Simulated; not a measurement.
# Ce2Si2O8, a composed functional: a self-consistent calculation at fixed positions

Program: an electronic-structure code (development build), plane waves with its own PAW datasets. The cell is disordered. It was generated, and needn't be a real material.

## Input

Lengths are in Å, energies in eV and positions fractional. Keys for the starting density, mixing and convergence are left out.

```yaml
crystal:
  lattice:
    - [6.808565, 0.261395, 0.446162]
    - [0.927617, 4.769453, 0.335001]
    - [0.775304, -1.114024, 5.062759]
  atoms:
    - { symbol: Ce, position: [0.373197, 0.796659, 0.681075] }
    - { symbol: Ce, position: [0.701251, 0.971865, 0.117645] }
    - { symbol: Si, position: [0.833709, 0.356948, 0.724906] }
    - { symbol: Si, position: [0.162546, 0.374068, 0.465777] }
    - { symbol: O, position: [0.313168, 0.259321, 0.053766] }
    - { symbol: O, position: [0.873771, 0.388247, 0.28661] }
    - { symbol: O, position: [0.29459, 0.970564, 0.230089] }
    - { symbol: O, position: [0.518874, 0.262457, 0.778312] }
    - { symbol: O, position: [0.792512, 0.712362, 0.528231] }
    - { symbol: O, position: [0.0259, 0.025678, 0.416526] }
    - { symbol: O, position: [0.239415, 0.63568, 0.156874] }
    - { symbol: O, position: [0.055535, 0.566941, 0.865476] }
kpoints:
  mp_grid: { grid: [3, 4, 4], shift: [0.0, 0.0, 0.5] }
magnetization:
  spin_polarized: false
scf:
  occupations: { method: fermi_dirac }
  lower_state_search: standard
hamiltonian:
  pseudopotentials: { kind: paw }
  xc: { exchange: r2scan, correlation: pbesol }
basis:
  ecutwfc: 500
```

## Result

- Free energy: -19023.9615 eV per cell, -1585.3301 eV per atom (its zero depends on the PAW datasets)
- Energy extrapolated to zero smearing: -19023.7216 eV per cell
- Valence electrons: 80
- k-points at the start of the run: 24
- Spin: not polarised

Electrons near each atom are the smooth valence density's integral over a sphere (radii in Å: Ce 1.40, Si 1.40, O 0.95). The spheres may overlap, only waves up to 11 Å⁻¹ are summed, and the values aren't ionic charges.

| Atom | Electrons |
|---|---|
| Ce 1 | 9.12 |
| Ce 2 | 9.10 |
| Si 3 | 3.25 |
| Si 4 | 3.35 |
| O 5 | 5.50 |
| O 6 | 5.47 |
| O 7 | 5.58 |
| O 8 | 5.54 |
| O 9 | 5.52 |
| O 10 | 5.53 |
| O 11 | 5.46 |
| O 12 | 5.54 |

Long-wave Fourier components of the smooth valence density, as its integral over the cell times exp(-iG·r), in electrons:

| h k l | d, Å | Re | Im |
|---|---|---|---|
| 1 0 0 | 6.453 | 1.13 | -6.65 |
| 0 0 1 | 5.060 | 1.95 | -5.34 |
| 0 1 0 | 4.670 | 2.73 | 2.67 |
| 1 0 1 | 4.537 | -7.45 | -13.3 |
| 1 1 0 | 4.365 | -5.94 | 1.73 |
| 0 1 -1 | 3.762 | 0.22 | 2.28 |
| 1 0 -1 | 3.590 | -4.84 | 1.05 |
| 1 -1 0 | 3.385 | -8.77 | -1.76 |
| 1 1 1 | 3.309 | -10.3 | 12.8 |
| 1 1 -1 | 3.301 | -0.05 | 14.0 |
| 2 0 0 | 3.227 | -8.51 | 8.82 |
| 1 -1 1 | 3.202 | -3.09 | 0.56 |
| 0 1 1 | 3.175 | -4.32 | -12.4 |
| 2 0 1 | 3.070 | -2.43 | 10.2 |

This state isn't known to be the ground state.
